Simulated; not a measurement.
# Co2O6CsPr, PBE: a self-consistent calculation at fixed positions

Program: an electronic-structure code (development build), plane waves with its own PAW datasets. The cell is a known structure type with other elements put in, then strained and with its atoms displaced. It was generated, and needn't be a real material.

## Input

Lengths are in Å, energies in eV and positions fractional. Keys for the starting density, mixing and convergence are left out.

```yaml
crystal:
  lattice:
    - [4.063412, -0.023051, 0.022158]
    - [-0.023051, 4.012643, 0.006088]
    - [0.043268, 0.011888, 7.732929]
  atoms:
    - { symbol: Co, position: [0.531865, 0.496607, 0.249466] }
    - { symbol: Co, position: [0.498857, 0.480525, 0.776121] }
    - { symbol: O, position: [0.504785, 0.945392, 0.218829] }
    - { symbol: O, position: [0.97177, 0.516407, 0.225052] }
    - { symbol: O, position: [0.569985, 0.021481, 0.759384] }
    - { symbol: O, position: [0.024076, 0.511863, 0.766021] }
    - { symbol: Cs, position: [0.995375, 0.03092, 0.011017] }
    - { symbol: Pr, position: [0.006522, 0.992185, 0.518092] }
    - { symbol: O, position: [0.490571, 0.49693, 0.019101] }
    - { symbol: O, position: [0.426819, 0.496764, 0.461524] }
kpoints:
  mp_grid: { grid: [5, 5, 3], shift: [0.5, 0.5, 0.0] }
magnetization:
  spin_polarized: false
scf:
  occupations: { method: fermi_dirac }
  lower_state_search: "off"
hamiltonian:
  pseudopotentials: { kind: paw }
  xc: pbe
basis:
  ecutwfc: 420
```

## Result

- Free energy: -26257.3923 eV per cell, -2625.7392 eV per atom (its zero depends on the PAW datasets)
- Energy extrapolated to zero smearing: -26257.0426 eV per cell
- Valence electrons: 92
- k-points at the start of the run: 38
- Spin: not polarised

Electrons near each atom are the smooth valence density's integral over a sphere (radii in Å: Co 1.39, O 0.95, Cs 1.40, Pr 1.40). The spheres may overlap, only waves up to 11 Å⁻¹ are summed, and the values aren't ionic charges.

| Atom | Electrons |
|---|---|
| Co 1 | 18.36 |
| Co 2 | 17.01 |
| O 3 | 5.56 |
| O 4 | 5.57 |
| O 5 | 5.57 |
| O 6 | 5.56 |
| Cs 7 | 6.86 |
| Pr 8 | 10.16 |
| O 9 | 5.61 |
| O 10 | 5.67 |

Long-wave Fourier components of the smooth valence density, as its integral over the cell times exp(-iG·r), in electrons:

| h k l | d, Å | Re | Im |
|---|---|---|---|
| 0 0 1 | 7.732 | 2.35 | -1.38 |
| 1 0 0 | 4.063 | -24.5 | 2.37 |
| 0 1 0 | 4.012 | -25.9 | -0.79 |
| 0 0 2 | 3.866 | -25.2 | 1.33 |
| 1 0 1 | 3.613 | -3.57 | 4.93 |
| 1 0 -1 | 3.580 | -7.36 | -0.02 |
| 0 1 1 | 3.566 | -1.48 | 1.76 |
| 0 1 -1 | 3.557 | -8.72 | -3.74 |
| 1 -1 0 | 2.871 | 23.3 | 0.08 |
| 1 1 0 | 2.839 | 23.5 | 3.03 |
| 1 0 2 | 2.817 | 23.8 | -11.8 |
| 0 1 2 | 2.788 | 24.1 | -7.03 |
| 1 0 -2 | 2.785 | 21.5 | -1.06 |
| 0 1 -2 | 2.780 | 21.7 | 6.55 |

This state isn't known to be the ground state.
